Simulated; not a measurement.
# Nd2Ta2O8, r2SCAN: a self-consistent calculation at fixed positions

Program: an electronic-structure code (development build), plane waves with its own PAW datasets. The cell is a known structure type with other elements put in, at an estimated volume. It was generated, and needn't be a real material. It carries a charge of +2 e.

## Input

Lengths are in Å, energies in eV and positions fractional. Keys for the starting density, mixing and convergence are left out.

```yaml
crystal:
  lattice:
    - [3.9660337, 0.0, 0.0]
    - [1.98301685, -7.37787938, 0.0]
    - [0.0, 0.0, -5.70486739]
  atoms:
    - { symbol: Nd, position: [0.16834, 0.66332, 0.8212] }
    - { symbol: Nd, position: [0.83166, 0.33668, 0.3212] }
    - { symbol: Ta, position: [0.41532, 0.16936, 0.7826] }
    - { symbol: Ta, position: [0.58468, 0.83064, 0.2826] }
    - { symbol: O, position: [0.30139, 0.39722, 0.5782] }
    - { symbol: O, position: [0.69861, 0.60278, 0.0782] }
    - { symbol: O, position: [0.33832, 0.32336, 0.0494] }
    - { symbol: O, position: [0.66168, 0.67664, 0.5494] }
    - { symbol: O, position: [0.46864, 0.06272, 0.4408] }
    - { symbol: O, position: [0.53136, 0.93728, 0.9408] }
    - { symbol: O, position: [0.91459, 0.17082, 0.75] }
    - { symbol: O, position: [0.08541, 0.82918, 0.25] }
kpoints:
  mp_grid: { grid: [5, 3, 3], shift: [0.5, 0.5, 0.0] }
magnetization:
  spin_polarized: false
scf:
  occupations: { method: gaussian, width: 0.058 }
  lower_state_search: standard
hamiltonian:
  pseudopotentials: { kind: paw }
  xc: r2scan
total_charge: 2
basis:
  ecutwfc: 500
```

## Result

- Free energy: -39161.1744 eV per cell, -3263.4312 eV per atom (its zero depends on the PAW datasets)
- Energy extrapolated to zero smearing: -39161.1634 eV per cell
- Valence electrons: 100
- k-points at the start of the run: 16
- Spin: not polarised

Electrons near each atom are the smooth valence density's integral over a sphere (radii in Å: Nd 1.40, Ta 1.40, O 0.95). The spheres may overlap, only waves up to 11 Å⁻¹ are summed, and the values aren't ionic charges.

| Atom | Electrons |
|---|---|
| Nd 1 | 11.08 |
| Nd 2 | 11.08 |
| Ta 3 | 11.72 |
| Ta 4 | 11.72 |
| O 5 | 5.64 |
| O 6 | 5.64 |
| O 7 | 5.68 |
| O 8 | 5.68 |
| O 9 | 5.73 |
| O 10 | 5.73 |
| O 11 | 5.73 |
| O 12 | 5.73 |

Long-wave Fourier components of the smooth valence density, as the integral over the cell of the density times exp(-iG·r), in electrons:

| h k l | d, Å | Re | Im |
|---|---|---|---|
| 0 1 0 | 7.378 | 0.43 | 0.00 |
| 0 1 1 | 4.513 | 9.07 | 4.11 |
| 0 1 -1 | 4.513 | -9.07 | 4.11 |
| 1 0 0 | 3.830 | -15.6 | 0.00 |
| 1 1 0 | 3.830 | -15.6 | 0.00 |
| 0 2 0 | 3.689 | -17.2 | 0.00 |
| 1 0 1 | 3.180 | 13.7 | -4.60 |
| 1 0 -1 | 3.180 | -13.7 | -4.60 |
| 1 1 1 | 3.180 | -13.7 | 4.60 |
| 1 1 -1 | 3.180 | 13.7 | 4.60 |
| 0 2 1 | 3.098 | 25.0 | -2.05 |
| 0 2 -1 | 3.098 | -25.0 | -2.05 |
| 1 2 0 | 3.087 | -4.17 | 0.00 |
| 1 -1 0 | 3.087 | -4.17 | 0.00 |

This state isn't known to be the ground state. Spin polarisation was switched off, and a magnetic state may lie much lower.
